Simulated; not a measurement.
# GaSr, PBE: a self-consistent calculation at fixed positions

Program: an electronic-structure code (development build), plane waves with its own PAW datasets. The cell is a known structure type with other elements put in, at an estimated volume. It was generated, and needn't be a real material.

## Input

Lengths are in Å, energies in eV and positions fractional. Keys for the starting density, mixing and convergence are left out.

```yaml
crystal:
  lattice:
    - [0.0, 3.166592, 3.166592]
    - [3.166592, 0.0, 3.166592]
    - [3.166592, 3.166592, 0.0]
  atoms:
    - { symbol: Ga, position: [0.0, 0.0, 0.0] }
    - { symbol: Sr, position: [0.25, 0.25, 0.25] }
kpoints:
  mp_grid: { grid: [5, 5, 5], shift: [0.0, 0.0, 0.0] }
magnetization:
  spin_polarized: false
scf:
  occupations: { method: gaussian, width: 0.0242 }
  lower_state_search: "off"
hamiltonian:
  pseudopotentials: { kind: paw }
  xc: pbe
basis:
  ecutwfc: 420
```

## Result

- Free energy: -7325.5169 eV per cell, -3662.7584 eV per atom (its zero depends on the PAW datasets)
- Energy extrapolated to zero smearing: -7325.5167 eV per cell
- Valence electrons: 23
- k-points at the start of the run: 10
- Spin: not polarised

Electrons near each atom are the smooth valence density's integral over a sphere (radii in Å: Ga 1.40, Sr 1.40). The spheres may overlap, only waves up to 11 Å⁻¹ are summed, and the values aren't ionic charges.

| Atom | Electrons |
|---|---|
| Ga 1 | 12.00 |
| Sr 2 | 8.22 |

Long-wave Fourier components of the smooth valence density, as its integral over the cell times exp(-iG·r), in electrons:

| h k l | d, Å | Re | Im |
|---|---|---|---|
| 0 0 1 | 3.656 | 10.0 | -5.59 |
| 0 1 0 | 3.656 | 10.0 | -5.59 |
| 1 0 0 | 3.656 | 10.0 | -5.59 |
| 1 1 1 | 3.656 | 10.0 | 5.59 |
| 0 1 1 | 3.167 | 4.37 | 0.00 |
| 1 0 1 | 3.167 | 4.37 | 0.00 |
| 1 1 0 | 3.167 | 4.37 | 0.00 |
| 0 1 -1 | 2.239 | 10.5 | 0.00 |
| 1 0 -1 | 2.239 | 10.5 | 0.00 |
| 1 1 2 | 2.239 | 10.5 | 0.00 |
| 1 2 1 | 2.239 | 10.5 | 0.00 |
| 1 -1 0 | 2.239 | 10.5 | 0.00 |
| 2 1 1 | 2.239 | 10.5 | 0.00 |
| 0 1 2 | 1.909 | 6.65 | 2.05 |

This state isn't known to be the ground state.
